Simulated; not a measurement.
# As4Te6, r2SCAN0: a self-consistent calculation at fixed positions

Program: an electronic-structure code (development build), plane waves with its own PAW datasets. The cell matches entry 9017478 of the Crystallography Open Database, at 1.033 times its volume per atom.

## Input

Lengths are in Å, energies in eV and positions fractional. Keys for the starting density, mixing and convergence are left out.

```yaml
crystal:
  lattice:
    - [0.0, 4.058257, 0.0]
    - [7.245731, -2.029128, 0.0]
    - [0.881415, 0.0, -9.954575]
  atoms:
    - { symbol: As, position: [0.6129, 0.2258, 0.5596] }
    - { symbol: As, position: [0.3871, 0.7742, 0.4404] }
    - { symbol: As, position: [0.201, 0.402, 0.8592] }
    - { symbol: As, position: [0.799, 0.598, 0.1408] }
    - { symbol: Te, position: [0.0289, 0.0578, 0.7116] }
    - { symbol: Te, position: [0.9711, 0.9422, 0.2884] }
    - { symbol: Te, position: [0.778, 0.556, 0.6594] }
    - { symbol: Te, position: [0.222, 0.444, 0.3406] }
    - { symbol: Te, position: [0.3747, 0.7494, 0.9637] }
    - { symbol: Te, position: [0.6253, 0.2506, 0.0363] }
kpoints:
  mp_grid: { grid: [4, 2, 1], shift: [0, 0, 0] }
magnetization:
  spin_polarized: false
scf:
  occupations: { method: fermi_dirac }
hamiltonian:
  pseudopotentials: { kind: paw }
  xc: r2scan0
basis:
  ecutwfc: 500
```

## Result

The hybrid ran on the mesh above. Its free energy and density were then corrected to a 5×3×2 mesh, by adding the change that an r2SCAN run showed between the two meshes.

- Free energy: -61422.9726 eV per cell, -6142.2973 eV per atom (its zero depends on the PAW datasets)
- Valence electrons: 156
- k-points at the start of the run: 6
- Spin: not polarised

Electrons near each atom are the smooth valence density's integral over a sphere (radii in Å: As 1.40, Te 1.40). The spheres may overlap, only waves up to 11 Å⁻¹ are summed, and the values aren't ionic charges.

| Atom | Electrons |
|---|---|
| As 1 | 13.78 |
| As 2 | 13.78 |
| As 3 | 13.72 |
| As 4 | 13.72 |
| Te 5 | 14.02 |
| Te 6 | 14.02 |
| Te 7 | 14.05 |
| Te 8 | 14.05 |
| Te 9 | 14.03 |
| Te 10 | 14.03 |

Long-wave Fourier components of the smooth valence density, as its integral over the cell times exp(-iG·r), in electrons:

| h k l | d, Å | Re | Im |
|---|---|---|---|
| 0 0 1 | 9.955 | -2.59 | 0.00 |
| 0 1 0 | 7.218 | -18.5 | 0.00 |
| 0 1 1 | 6.105 | 6.96 | 0.00 |
| 0 1 -1 | 5.613 | -26.1 | 0.00 |
| 0 0 2 | 4.977 | 3.10 | 0.00 |
| 0 1 2 | 4.278 | -13.3 | 0.00 |
| 0 1 -2 | 3.938 | 5.43 | 0.00 |
| 1 0 0 | 3.907 | -0.19 | 0.00 |
| 1 -1 0 | 3.907 | -0.19 | 0.00 |
| 1 0 1 | 3.667 | -1.70 | 0.00 |
| 1 -1 -1 | 3.667 | -1.70 | 0.00 |
| 0 2 0 | 3.609 | -2.76 | 0.00 |
| 1 0 -1 | 3.608 | -2.50 | 0.00 |
| 1 -1 1 | 3.608 | -2.50 | 0.00 |

This state isn't known to be the ground state.
